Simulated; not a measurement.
# Sr2MoFeO6, PBE +U: a self-consistent calculation at fixed positions

Program: an electronic-structure code (development build), plane waves with its own PAW datasets. The cell is a known structure type with other elements put in, at an estimated volume. It was generated, and needn't be a real material.

## Input

Lengths are in Å, energies in eV and positions fractional. Keys for the starting density, mixing and convergence are left out.

```yaml
crystal:
  lattice:
    - [0.000367, 5.5233436, 0.0]
    - [5.52387906, 0.0, 0.0]
    - [2.76022284, 2.76103707, -3.92914993]
  atoms:
    - { symbol: Sr, position: [0.2477, 0.7505, 0.5028] }
    - { symbol: Sr, position: [0.7523, 0.2495, 0.4972] }
    - { symbol: Mo, position: [0.0, 0.0, 0.0] }
    - { symbol: Fe, position: [0.5, 0.5, 0.0] }
    - { symbol: O, position: [0.25133, 0.23293, 0.51034] }
    - { symbol: O, position: [0.74867, 0.76707, 0.48966] }
    - { symbol: O, position: [0.20984, 0.26875, 0.009] }
    - { symbol: O, position: [0.79016, 0.73125, 0.991] }
    - { symbol: O, position: [0.27428, 0.78411, 0.98446] }
    - { symbol: O, position: [0.72572, 0.21589, 0.01554] }
kpoints:
  mp_grid: { grid: [4, 4, 5], shift: [0.5, 0.5, 0.0] }
magnetization:
  spin_polarized: true
scf:
  occupations: { method: fermi_dirac }
hamiltonian:
  pseudopotentials: { kind: paw }
  xc: pbe
  hubbard:
    projectors: all-electron-ortho-atomic
    sites:
      - { species: Fe, l: d, u_eff: 4.07 }
      - { species: O, l: p, u_eff: 0.0 }
    v: [{ species: [Fe, O], l: [d, p], v: 0.6, r_cut: 2.399 }]
basis:
  ecutwfc: 420
```

## Result

- Free energy: -19935.8942 eV per cell, -1993.5894 eV per atom (its zero depends on the PAW datasets)
- Energy extrapolated to zero smearing: -19935.8734 eV per cell
- Valence electrons: 86
- k-points at the start of the run: 40
- Spin: collinear
- Total spin moment of the cell: about 4.0 μB

Electrons near each atom are the smooth valence density's integral over a sphere (radii in Å: Sr 1.40, Mo 1.40, Fe 1.40, O 0.95). The spheres may overlap, only waves up to 11 Å⁻¹ are summed, and the values aren't ionic charges. The spin moments are the program's own, from other spheres that don't overlap.

| Atom | Electrons | Spin moment, μB |
|---|---|---|
| Sr 1 | 8.07 | 0.00 |
| Sr 2 | 8.07 | 0.00 |
| Mo 3 | 13.82 | -0.12 |
| Fe 4 | 16.03 | 3.52 |
| O 5 | 5.76 | 0.06 |
| O 6 | 5.76 | 0.06 |
| O 7 | 5.76 | 0.06 |
| O 8 | 5.76 | 0.06 |
| O 9 | 5.76 | 0.06 |
| O 10 | 5.76 | 0.06 |

Long-wave Fourier components of the smooth valence density, as the integral over the cell of the density times exp(-iG·r), in electrons:

| h k l | d, Å | Re | Im |
|---|---|---|---|
| 0 1 0 | 4.520 | -0.93 | 0.00 |
| 1 0 0 | 4.519 | -1.97 | 0.00 |
| 1 0 1 | 4.519 | -0.81 | 0.00 |
| 0 1 1 | 4.518 | -4.51 | 0.00 |
| 0 0 1 | 3.929 | 20.3 | 0.00 |
| 1 1 1 | 3.906 | 19.9 | 0.00 |
| 1 -1 0 | 3.906 | 19.5 | 0.00 |
| 1 1 0 | 2.771 | 17.0 | 0.00 |
| 1 -1 1 | 2.770 | 17.4 | 0.00 |
| 1 -1 -1 | 2.770 | 16.7 | 0.00 |
| 1 1 2 | 2.769 | 17.4 | 0.00 |
| 0 2 1 | 2.762 | 18.2 | 0.00 |
| 2 0 1 | 2.762 | 18.4 | 0.00 |
| 0 1 -1 | 2.367 | -3.43 | 0.00 |

This state isn't known to be the ground state.
